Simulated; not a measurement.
# Y3Ag3Mg3, r2SCAN: a self-consistent calculation at fixed positions

Program: an electronic-structure code (development build), plane waves with its own PAW datasets. The cell matches entry 1509459 of the Crystallography Open Database, at 1.047 times its volume per atom.

## Input

Lengths are in Å, energies in eV and positions fractional. Keys for the starting density, mixing and convergence are left out.

```yaml
crystal:
  lattice:
    - [3.889713, 6.73718, 0.0]
    - [-3.889713, 6.73718, 0.0]
    - [0.0, 0.0, 4.201967]
  atoms:
    - { symbol: "Y", position: [0.595, 0.405, 0.5] }
    - { symbol: "Y", position: [0.405, 0.0, 0.5] }
    - { symbol: "Y", position: [0.0, 0.595, 0.5] }
    - { symbol: Ag, position: [0.3333, 0.3334, 0.0] }
    - { symbol: Ag, position: [0.6667, 0.6666, 0.0] }
    - { symbol: Ag, position: [0.0, 0.0, 0.5] }
    - { symbol: Mg, position: [0.25, 0.75, 0.0] }
    - { symbol: Mg, position: [0.75, 0.0, 0.0] }
    - { symbol: Mg, position: [0.0, 0.25, 0.0] }
kpoints:
  mp_grid: { grid: [3, 3, 4], shift: [0.0, 0.0, 0.0] }
magnetization:
  spin_polarized: false
scf:
  occupations: { method: fermi_dirac, width: 0.0652 }
  lower_state_search: "off"
hamiltonian:
  pseudopotentials: { kind: paw }
  xc: r2scan
basis:
  ecutwfc: 500
```

## Result

- Free energy: -40172.9011 eV per cell, -4463.6557 eV per atom (its zero depends on the PAW datasets)
- Energy extrapolated to zero smearing: -40172.8650 eV per cell
- Valence electrons: 120
- k-points at the start of the run: 12
- Spin: not polarised

Electrons near each atom are the smooth valence density's integral over a sphere (radii in Å: Y 1.40, Ag 1.40, Mg 1.40). The spheres may overlap, only waves up to 11 Å⁻¹ are summed, and the values aren't ionic charges.

| Atom | Electrons |
|---|---|
| Y 1 | 8.69 |
| Y 2 | 8.69 |
| Y 3 | 8.69 |
| Ag 4 | 18.14 |
| Ag 5 | 18.14 |
| Ag 6 | 18.16 |
| Mg 7 | 8.93 |
| Mg 8 | 8.93 |
| Mg 9 | 8.93 |

Long-wave Fourier components of the smooth valence density, as its integral over the cell times exp(-iG·r), in electrons:

| h k l | d, Å | Re | Im |
|---|---|---|---|
| 0 1 0 | 6.737 | 3.13 | 0.00 |
| 1 0 0 | 6.737 | 3.15 | 0.00 |
| 1 1 0 | 6.737 | 3.15 | 0.00 |
| 0 0 1 | 4.202 | 18.4 | 0.00 |
| 1 2 0 | 3.890 | 27.8 | 2.13 |
| 1 -1 0 | 3.890 | 27.8 | 2.13 |
| 2 1 0 | 3.890 | 27.8 | -2.13 |
| 0 1 1 | 3.565 | -16.6 | 0.00 |
| 0 1 -1 | 3.565 | -16.6 | 0.00 |
| 1 1 1 | 3.565 | -16.6 | 0.00 |
| 1 1 -1 | 3.565 | -16.6 | 0.00 |
| 1 0 1 | 3.565 | -16.6 | 0.00 |
| 1 0 -1 | 3.565 | -16.6 | 0.00 |
| 0 2 0 | 3.369 | 2.65 | 0.00 |

This state isn't known to be the ground state.
